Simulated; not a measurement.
# Se4Tl2Os2, r2SCAN: a self-consistent calculation at fixed positions

Program: an electronic-structure code (development build), plane waves with its own PAW datasets. The cell is a known structure type with other elements put in, then strained and with its atoms displaced. It was generated, and needn't be a real material.

## Input

Lengths are in Å, energies in eV and positions fractional. Keys for the starting density, mixing and convergence are left out.

```yaml
crystal:
  lattice:
    - [-0.131291, 5.559179, -0.000493]
    - [6.176481, -2.922754, -0.046117]
    - [3.474495, -0.0797, -6.373584]
  atoms:
    - { symbol: Se, position: [0.539618, 0.073636, 0.712912] }
    - { symbol: Se, position: [0.462357, 0.923891, 0.295505] }
    - { symbol: Tl, position: [0.176044, 0.349371, 0.361068] }
    - { symbol: Tl, position: [0.829262, 0.662593, 0.622807] }
    - { symbol: Os, position: [0.254533, 0.000545, 0.999492] }
    - { symbol: Os, position: [0.759136, 0.00075, 0.007794] }
    - { symbol: Se, position: [0.179355, 0.358284, 0.898448] }
    - { symbol: Se, position: [0.825449, 0.643352, 0.091013] }
kpoints:
  mp_grid: { grid: [4, 4, 3], shift: [0.0, 0.5, 0.5] }
magnetization:
  spin_polarized: false
scf:
  occupations: { method: fermi_dirac, width: 0.0617 }
  lower_state_search: "off"
hamiltonian:
  pseudopotentials: { kind: paw }
  xc: r2scan
basis:
  ecutwfc: 500
```

## Result

- Free energy: -67625.5366 eV per cell, -8453.1921 eV per atom (its zero depends on the PAW datasets)
- Energy extrapolated to zero smearing: -67625.5044 eV per cell
- Valence electrons: 122
- k-points at the start of the run: 24
- Spin: not polarised

Electrons near each atom are the smooth valence density's integral over a sphere (radii in Å: Se 1.40, Tl 1.40, Os 1.40). The spheres may overlap, only waves up to 11 Å⁻¹ are summed, and the values aren't ionic charges.

| Atom | Electrons |
|---|---|
| Se 1 | 15.20 |
| Se 2 | 15.19 |
| Tl 3 | 11.13 |
| Tl 4 | 11.12 |
| Os 5 | 15.07 |
| Os 6 | 15.07 |
| Se 7 | 15.23 |
| Se 8 | 15.20 |

Long-wave Fourier components of the smooth valence density, as its integral over the cell times exp(-iG·r), in electrons:

| h k l | d, Å | Re | Im |
|---|---|---|---|
| 0 0 1 | 6.347 | 29.3 | -0.41 |
| 0 1 1 | 5.655 | 25.9 | -0.95 |
| 0 1 0 | 5.340 | 22.4 | 0.60 |
| 1 -1 0 | 5.014 | -5.12 | 0.44 |
| 1 0 0 | 4.846 | -4.83 | -0.17 |
| 1 -1 -1 | 4.457 | 5.05 | -0.42 |
| 1 0 1 | 4.342 | 6.38 | -0.28 |
| 0 1 2 | 3.601 | 23.5 | 1.68 |
| 1 -1 1 | 3.561 | 13.1 | -0.24 |
| 1 0 -1 | 3.498 | 13.0 | 0.05 |
| 0 1 -1 | 3.361 | -2.41 | -0.64 |
| 1 -2 -1 | 3.351 | -20.5 | 0.87 |
| 1 1 1 | 3.205 | -18.9 | -0.11 |
| 0 0 2 | 3.174 | 6.43 | 0.60 |

This state isn't known to be the ground state.
